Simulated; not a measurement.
# Sn2As4Zn2, r2SCAN: a self-consistent calculation at fixed positions

Program: an electronic-structure code (development build), plane waves with its own PAW datasets. The cell matches entry 2310651 of the Crystallography Open Database, at 1.036 times its volume per atom.

## Input

Lengths are in Å, energies in eV and positions fractional. Keys for the starting density, mixing and convergence are left out.

```yaml
crystal:
  lattice:
    - [0.0, 5.920963, 0.0]
    - [5.920963, 0.0, 0.0]
    - [2.960481, 2.960481, -5.920963]
  atoms:
    - { symbol: Sn, position: [0.5, 0.5, 0.0] }
    - { symbol: Sn, position: [0.25, 0.75, 0.5] }
    - { symbol: As, position: [0.375, 0.362, 0.75] }
    - { symbol: As, position: [0.638, 0.125, 0.25] }
    - { symbol: As, position: [0.875, 0.888, 0.75] }
    - { symbol: As, position: [0.112, 0.625, 0.25] }
    - { symbol: Zn, position: [0.0, 0.0, 0.0] }
    - { symbol: Zn, position: [0.75, 0.25, 0.5] }
kpoints:
  mp_grid: { grid: [4, 4, 3], shift: [0.0, 0.0, 0.0] }
magnetization:
  spin_polarized: false
scf:
  occupations: { method: fermi_dirac, width: 0.1156 }
  lower_state_search: "off"
hamiltonian:
  pseudopotentials: { kind: paw }
  xc: r2scan
basis:
  ecutwfc: 500
```

## Result

- Free energy: -38188.9369 eV per cell, -4773.6171 eV per atom (its zero depends on the PAW datasets)
- Energy extrapolated to zero smearing: -38188.9309 eV per cell
- Valence electrons: 112
- k-points at the start of the run: 17
- Spin: not polarised

Electrons near each atom are the smooth valence density's integral over a sphere (radii in Å: Sn 1.40, As 1.40, Zn 1.40). The spheres may overlap, only waves up to 11 Å⁻¹ are summed, and the values aren't ionic charges.

| Atom | Electrons |
|---|---|
| Sn 1 | 12.34 |
| Sn 2 | 12.34 |
| As 3 | 14.20 |
| As 4 | 14.20 |
| As 5 | 14.20 |
| As 6 | 14.20 |
| Zn 7 | 11.32 |
| Zn 8 | 11.32 |

Long-wave Fourier components of the smooth valence density, as its integral over the cell times exp(-iG·r), in electrons:

| h k l | d, Å | Re | Im |
|---|---|---|---|
| 0 1 0 | 5.296 | 0.66 | -0.66 |
| 0 1 1 | 5.296 | 0.66 | 0.66 |
| 1 0 0 | 5.296 | 0.66 | 0.66 |
| 1 0 1 | 5.296 | 0.66 | -0.66 |
| 1 -1 1 | 3.418 | 36.0 | 43.6 |
| 1 -1 -1 | 3.418 | 36.0 | -43.6 |
| 1 1 0 | 3.418 | 36.0 | 43.6 |
| 1 1 2 | 3.418 | 36.0 | -43.6 |
| 0 1 2 | 3.284 | -1.07 | 1.07 |
| 0 1 -1 | 3.284 | -1.07 | -1.07 |
| 1 0 2 | 3.284 | -1.07 | -1.07 |
| 1 0 -1 | 3.284 | -1.07 | 1.07 |
| 0 0 2 | 2.961 | -7.10 | 0.00 |
| 0 2 1 | 2.961 | -6.86 | 0.00 |

This state isn't known to be the ground state.
